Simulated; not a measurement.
# Na2Tl2, r2SCAN: a self-consistent calculation at fixed positions

Program: an electronic-structure code (development build), plane waves with its own PAW datasets. The cell matches entry 1522845 of the Crystallography Open Database, at 1.044 times its volume per atom.

## Input

Lengths are in Å, energies in eV and positions fractional. Keys for the starting density, mixing and convergence are left out.

```yaml
crystal:
  lattice:
    - [0.0, 3.784375, 3.784375]
    - [3.784375, 0.0, 3.784375]
    - [3.784375, 3.784375, 0.0]
  atoms:
    - { symbol: Na, position: [0.125, 0.125, 0.125] }
    - { symbol: Na, position: [0.875, 0.875, 0.875] }
    - { symbol: Tl, position: [0.375, 0.375, 0.375] }
    - { symbol: Tl, position: [0.625, 0.625, 0.625] }
kpoints:
  mp_grid: { grid: [4, 4, 4], shift: [0.0, 0.0, 0.0] }
magnetization:
  spin_polarized: false
scf:
  occupations: { method: fermi_dirac }
  lower_state_search: "off"
hamiltonian:
  pseudopotentials: { kind: paw }
  xc: r2scan
basis:
  ecutwfc: 500
```

## Result

- Free energy: -25894.9308 eV per cell, -6473.7327 eV per atom (its zero depends on the PAW datasets)
- Energy extrapolated to zero smearing: -25894.9023 eV per cell
- Valence electrons: 44
- k-points at the start of the run: 8
- Spin: not polarised

Electrons near each atom are the smooth valence density's integral over a sphere (radii in Å: Na 1.40, Tl 1.40). The spheres may overlap, only waves up to 11 Å⁻¹ are summed, and the values aren't ionic charges.

| Atom | Electrons |
|---|---|
| Na 1 | 8.23 |
| Na 2 | 8.23 |
| Tl 3 | 11.30 |
| Tl 4 | 11.30 |

Long-wave Fourier components of the smooth valence density, as its integral over the cell times exp(-iG·r), in electrons:

| h k l | d, Å | Re | Im |
|---|---|---|---|
| 0 1 0 | 4.370 | -2.81 | 0.00 |
| 1 0 0 | 4.370 | -2.81 | 0.00 |
| 0 0 1 | 4.370 | -2.81 | 0.00 |
| 1 1 1 | 4.370 | 2.81 | 0.00 |
| 1 -1 0 | 2.676 | 24.6 | 0.00 |
| 0 1 -1 | 2.676 | 24.6 | 0.00 |
| 1 0 -1 | 2.676 | 24.6 | 0.00 |
| 1 2 1 | 2.676 | -24.6 | 0.00 |
| 2 1 1 | 2.676 | -24.6 | 0.00 |
| 1 1 2 | 2.676 | -24.6 | 0.00 |
| 1 2 0 | 2.282 | -1.53 | 0.00 |
| 1 -1 1 | 2.282 | 1.53 | 0.00 |
| 1 -1 -1 | 2.282 | 1.53 | 0.00 |
| 2 1 0 | 2.282 | -1.53 | 0.00 |

This state isn't known to be the ground state.
